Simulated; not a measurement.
# CuAgRb2Br6, r2SCAN +U: a self-consistent calculation at fixed positions

Program: an electronic-structure code (development build), plane waves with its own PAW datasets. The cell is a known structure type with other elements put in, at an estimated volume. It was generated, and needn't be a real material.

## Input

Lengths are in Å, energies in eV and positions fractional. Keys for the starting density, mixing and convergence are left out.

```yaml
crystal:
  lattice:
    - [0.0, 5.38514831, 5.38514831]
    - [5.38514831, 0.0, 5.38514831]
    - [5.38514831, 5.38514831, 0.0]
  atoms:
    - { symbol: Cu, position: [0.0, 0.0, 0.0], spin: 2.0 }
    - { symbol: Ag, position: [0.5, 0.5, 0.5] }
    - { symbol: Rb, position: [0.25, 0.25, 0.25] }
    - { symbol: Rb, position: [0.75, 0.75, 0.75] }
    - { symbol: Br, position: [0.769259065, 0.230740935, 0.230740935] }
    - { symbol: Br, position: [0.230740935, 0.769259065, 0.769259065] }
    - { symbol: Br, position: [0.230740935, 0.769259065, 0.230740935] }
    - { symbol: Br, position: [0.769259065, 0.230740935, 0.769259065] }
    - { symbol: Br, position: [0.230740935, 0.230740935, 0.769259065] }
    - { symbol: Br, position: [0.769259065, 0.769259065, 0.230740935] }
kpoints:
  mp_grid: { grid: [3, 3, 3], shift: [0.0, 0.0, 0.0] }
magnetization:
  spin_polarized: true
scf:
  occupations: { method: fermi_dirac }
hamiltonian:
  pseudopotentials: { kind: paw }
  xc: r2scan
  hubbard:
    projectors: all-electron-ortho-atomic
    sites: [{ species: Cu, l: d, u_eff: 1.98 }]
basis:
  ecutwfc: 500
```

## Result

- Free energy: -37558.1170 eV per cell, -3755.8117 eV per atom (its zero depends on the PAW datasets)
- Energy extrapolated to zero smearing: -37558.0512 eV per cell
- Valence electrons: 98
- k-points at the start of the run: 4
- Spin: collinear
- Total spin moment of the cell: about 0.6 μB

Electrons near each atom are the smooth valence density's integral over a sphere (radii in Å: Cu 1.40, Ag 1.40, Rb 1.40, Br 1.40). The spheres may overlap, only waves up to 11 Å⁻¹ are summed, and the values aren't ionic charges. The spin moments are the program's own, from other spheres that don't overlap.

| Atom | Electrons | Spin moment, μB |
|---|---|---|
| Cu 1 | 18.48 | 0.22 |
| Ag 2 | 17.74 | 0.03 |
| Rb 3 | 7.44 | 0.00 |
| Rb 4 | 7.44 | 0.00 |
| Br 5 | 6.07 | 0.04 |
| Br 6 | 6.07 | 0.04 |
| Br 7 | 6.07 | 0.04 |
| Br 8 | 6.07 | 0.04 |
| Br 9 | 6.07 | 0.04 |
| Br 10 | 6.07 | 0.04 |

Eigenvalues of the Hubbard occupation matrices (spin up; spin down):

- Cu 1 3d: 0.94 0.94 1.00 1.00 1.00; 0.84 0.84 1.00 1.00 1.00

Long-wave Fourier components of the smooth valence density, as its integral over the cell times exp(-iG·r), in electrons:

| h k l | d, Å | Re | Im |
|---|---|---|---|
| 0 0 1 | 6.218 | 4.74 | 0.00 |
| 0 1 0 | 6.218 | 4.74 | 0.00 |
| 1 0 0 | 6.218 | 4.74 | 0.00 |
| 1 1 1 | 6.218 | 4.74 | 0.00 |
| 0 1 1 | 5.385 | 31.2 | 0.00 |
| 1 0 1 | 5.385 | 31.2 | 0.00 |
| 1 1 0 | 5.385 | 31.2 | 0.00 |
| 0 1 -1 | 3.808 | 33.1 | 0.00 |
| 1 0 -1 | 3.808 | 33.1 | 0.00 |
| 1 1 2 | 3.808 | 33.1 | 0.00 |
| 1 2 1 | 3.808 | 33.1 | 0.00 |
| 1 -1 0 | 3.808 | 33.1 | 0.00 |
| 2 1 1 | 3.808 | 33.1 | 0.00 |
| 0 1 2 | 3.247 | 0.89 | 0.00 |

This state isn't known to be the ground state.
